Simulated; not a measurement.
# KO3Nb, a composed functional: a self-consistent calculation at fixed positions

Program: an electronic-structure code (development build), plane waves with its own PAW datasets. The cell is a crystal's, with a point defect. It was generated, and needn't be a real material.

## Input

Lengths are in Å, energies in eV and positions fractional. Keys for the starting density, mixing and convergence are left out.

```yaml
crystal:
  lattice:
    - [4.137686, -0.002743, -0.011673]
    - [-0.002704, 4.047134, -0.001882]
    - [-0.018844, -0.001891, 4.097205]
  atoms:
    - { symbol: K, position: [0.902428, 0.003204, 0.894268], spin: 0.0 }
    - { symbol: O, position: [0.416757, 0.510746, 0.382365], spin: 0.0 }
    - { symbol: O, position: [0.367894, 0.004262, 0.396476], spin: 0.0 }
    - { symbol: Nb, position: [0.386522, 0.489754, 0.893815], spin: 1.0 }
    - { symbol: O, position: [0.879005, 0.50651, 0.393829], spin: 0.0 }
kpoints:
  mp_grid: { grid: [4, 5, 5], shift: [0, 0, 0] }
magnetization:
  spin_polarized: true
scf:
  occupations: { method: gaussian, width: 0.0186 }
hamiltonian:
  pseudopotentials: { kind: paw }
  xc:
    exchange: pbe
    correlation: pbe
    exx: { coeff: 0.294, omega: 0.265 }
basis:
  ecutwfc: 420
```

## Result

- Free energy: -7784.4432 eV per cell, -1556.8886 eV per atom (its zero depends on the PAW datasets)
- Energy extrapolated to zero smearing: -7784.4432 eV per cell
- Valence electrons: 40
- k-points at the start of the run: 51
- Spin: collinear
- Total spin moment of the cell: about 2.7 μB

Electrons near each atom are the smooth valence density's integral over a sphere (radii in Å: K 1.40, O 0.95, Nb 1.40). The spheres may overlap, only waves up to 11 Å⁻¹ are summed, and the values aren't ionic charges. The spin moments are the program's own, from other spheres that don't overlap.

| Atom | Electrons | Spin moment, μB |
|---|---|---|
| K 1 | 8.01 | 0.09 |
| O 2 | 5.58 | -0.09 |
| O 3 | 5.40 | -0.02 |
| Nb 4 | 11.20 | 1.08 |
| O 5 | 5.40 | 0.28 |

Long-wave Fourier components of the smooth valence density, as the integral over the cell of the density times exp(-iG·r), in electrons:

| h k l | d, Å | Re | Im |
|---|---|---|---|
| 1 0 0 | 4.138 | -5.47 | -4.83 |
| 0 0 1 | 4.097 | -0.19 | -0.54 |
| 0 1 0 | 4.047 | -7.29 | -0.29 |
| 1 0 -1 | 2.922 | 2.37 | -1.11 |
| 1 0 1 | 2.901 | 1.19 | 2.24 |
| 1 -1 0 | 2.895 | 6.73 | 2.77 |
| 1 1 0 | 2.891 | 6.16 | 3.17 |
| 0 1 -1 | 2.881 | 1.16 | -2.49 |
| 0 1 1 | 2.878 | 2.26 | 1.17 |
| 1 -1 -1 | 2.369 | 12.4 | 1.53 |
| 1 1 -1 | 2.369 | 12.6 | 2.00 |
| 1 -1 1 | 2.359 | 2.07 | 12.2 |
| 1 1 1 | 2.356 | 1.61 | 12.3 |
| 2 0 0 | 2.069 | 3.10 | 15.8 |

A later search on this cell and these settings reached a state 33 meV per atom lower, so the state above isn't the ground state.
